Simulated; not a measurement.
# Er2BO2, PBE +U with spin-orbit coupling: a self-consistent calculation at fixed positions

Program: an electronic-structure code (development build), plane waves with its own PAW datasets. The cell is a known structure type with other elements put in, at an estimated volume. It was generated, and needn't be a real material.

## Input

Lengths are in Å, energies in eV and positions fractional. Keys for the starting density, mixing and convergence are left out.

```yaml
crystal:
  lattice:
    - [1.845433, 3.196382, 0.0]
    - [-1.845433, 3.196382, 0.0]
    - [0.0, 0.0, 6.380771]
  atoms:
    - { symbol: Er, position: [0.3333, 0.3334, 0.29], spin: 3, spin_axis: [-0.43046, -0.43977, -0.78823] }
    - { symbol: Er, position: [0.6667, 0.6666, 0.71], spin: 3, spin_axis: [-0.43046, -0.43977, -0.78823] }
    - { symbol: B, position: [0.0, 0.0, 0.0] }
    - { symbol: O, position: [0.3333, 0.3334, 0.64] }
    - { symbol: O, position: [0.6667, 0.6666, 0.36] }
kpoints:
  mp_grid: { grid: [6, 6, 3], shift: [0.0, 0.0, 0.5] }
magnetization:
  noncollinear: true
  spin_orbit: true
scf:
  occupations: { method: fermi_dirac }
hamiltonian:
  pseudopotentials: { kind: paw_fr }
  xc: pbe
  hubbard:
    projectors: all-electron-ortho-atomic
    sites: [{ species: Er, l: f, u_eff: 5.15 }]
basis:
  ecutwfc: 420
```

## Result

- Free energy: -25496.4172 eV per cell, -5099.2834 eV per atom (its zero depends on the PAW datasets)
- Energy extrapolated to zero smearing: -25496.3805 eV per cell
- Valence electrons: 59
- k-points at the start of the run: 56
- Spin: spinor wavefunctions
- Total spin moment of the cell: about (-3.7, -2.4, -0.6) μB

Electrons near each atom are the smooth valence density's integral over a sphere (radii in Å: Er 1.40, B 1.15, O 0.95). The spheres may overlap, only waves up to 11 Å⁻¹ are summed, and the values aren't ionic charges. The spin moments are the program's own, under a smooth weight round each atom that overlaps its neighbours', so an atom can show some of a neighbour's spin and they needn't add up to the total.

| Atom | Electrons | Spin moment (x, y, z), μB |
|---|---|---|
| Er 1 | 20.11 | -2.10, -1.35, -0.32 |
| Er 2 | 20.11 | -2.10, -1.35, -0.32 |
| B 3 | 2.33 | 0.33, 0.21, 0.04 |
| O 4 | 5.79 | -0.05, -0.03, -0.01 |
| O 5 | 5.79 | -0.05, -0.03, -0.01 |

Eigenvalues of the Hubbard occupation matrices (spin and orbital together):

- Er 1 4f: 0.01 0.01 0.04 1.00 1.00 1.00 1.00 1.00 1.00 1.00 1.00 1.00 1.00 1.00
- Er 2 4f: 0.01 0.01 0.04 1.00 1.00 1.00 1.00 1.00 1.00 1.00 1.00 1.00 1.00 1.00

Long-wave Fourier components of the smooth valence density, as its integral over the cell times exp(-iG·r), in electrons:

| h k l | d, Å | Re | Im |
|---|---|---|---|
| 0 0 1 | 6.381 | -14.3 | 0.00 |
| 0 1 0 | 3.196 | -18.3 | 0.00 |
| 1 0 0 | 3.196 | -18.3 | 0.00 |
| 1 1 0 | 3.196 | -18.3 | 0.00 |
| 0 0 2 | 3.190 | -26.5 | 0.00 |
| 0 1 1 | 2.858 | -9.93 | 0.00 |
| 0 1 -1 | 2.858 | 25.1 | 0.00 |
| 1 0 1 | 2.858 | -9.94 | 0.00 |
| 1 0 -1 | 2.858 | 25.1 | 0.00 |
| 1 1 1 | 2.858 | 25.1 | 0.00 |
| 1 1 -1 | 2.858 | -9.94 | 0.00 |
| 0 1 2 | 2.258 | 14.9 | 0.00 |
| 0 1 -2 | 2.258 | 7.75 | 0.00 |
| 1 0 2 | 2.258 | 14.9 | 0.00 |

This state isn't known to be the ground state. An open f shell has many self-consistent states, and a run often ends in a higher one.
